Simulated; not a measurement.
# Be2Co2, PBE: a self-consistent calculation at fixed positions

Program: an electronic-structure code (development build), plane waves with its own PAW datasets. The cell is strained, with displaced atoms. It was generated, and needn't be a real material.

## Input

Lengths are in Å, energies in eV and positions fractional. Keys for the starting density, mixing and convergence are left out.

```yaml
crystal:
  lattice:
    - [2.719584, 0.014406, -2.6716]
    - [0.004085, 2.53959, -0.010322]
    - [2.784627, -0.006237, 2.736643]
  atoms:
    - { symbol: Be, position: [0.015986, 0.888817, 0.979037] }
    - { symbol: Be, position: [0.544758, 0.081678, 0.544968] }
    - { symbol: Co, position: [0.989291, 0.584288, 0.583471] }
    - { symbol: Co, position: [0.465701, 0.459517, 0.987867] }
kpoints:
  mp_grid: { grid: [5, 7, 5], shift: [0.5, 0.5, 0.5] }
magnetization:
  spin_polarized: false
scf:
  occupations: { method: fermi_dirac }
  lower_state_search: "off"
hamiltonian:
  pseudopotentials: { kind: paw }
  xc: pbe
basis:
  ecutwfc: 420
```

## Result

- Free energy: -10436.9041 eV per cell, -2609.2260 eV per atom (its zero depends on the PAW datasets)
- Energy extrapolated to zero smearing: -10436.8212 eV per cell
- Valence electrons: 38
- k-points at the start of the run: 88
- Spin: not polarised

Electrons near each atom are the smooth valence density's integral over a sphere (radii in Å: Be 1.31, Co 1.39). The spheres may overlap, only waves up to 11 Å⁻¹ are summed, and the values aren't ionic charges.

| Atom | Electrons |
|---|---|
| Be 1 | 3.36 |
| Be 2 | 2.64 |
| Co 3 | 17.25 |
| Co 4 | 17.11 |

Long-wave Fourier components of the smooth valence density, as its integral over the cell times exp(-iG·r), in electrons:

| h k l | d, Å | Re | Im |
|---|---|---|---|
| 0 0 1 | 3.904 | 1.91 | 8.66 |
| 1 0 0 | 3.812 | 0.35 | -1.88 |
| 1 0 1 | 2.752 | -21.4 | 1.57 |
| 1 0 -1 | 2.704 | -20.8 | -8.51 |
| 0 1 0 | 2.539 | -20.4 | 3.01 |
| 0 1 -1 | 2.132 | 0.17 | -1.64 |
| 0 1 1 | 2.125 | -4.58 | -11.8 |
| 1 1 0 | 2.121 | -0.01 | 9.23 |
| 1 -1 0 | 2.106 | 1.67 | -6.15 |
| 0 0 2 | 1.952 | 13.8 | -6.63 |
| 2 0 0 | 1.906 | 17.4 | 5.01 |
| 1 1 1 | 1.869 | 12.5 | -2.79 |
| 1 -1 1 | 1.863 | 17.9 | 0.95 |
| 1 1 -1 | 1.858 | 17.2 | 3.99 |

This state isn't known to be the ground state.
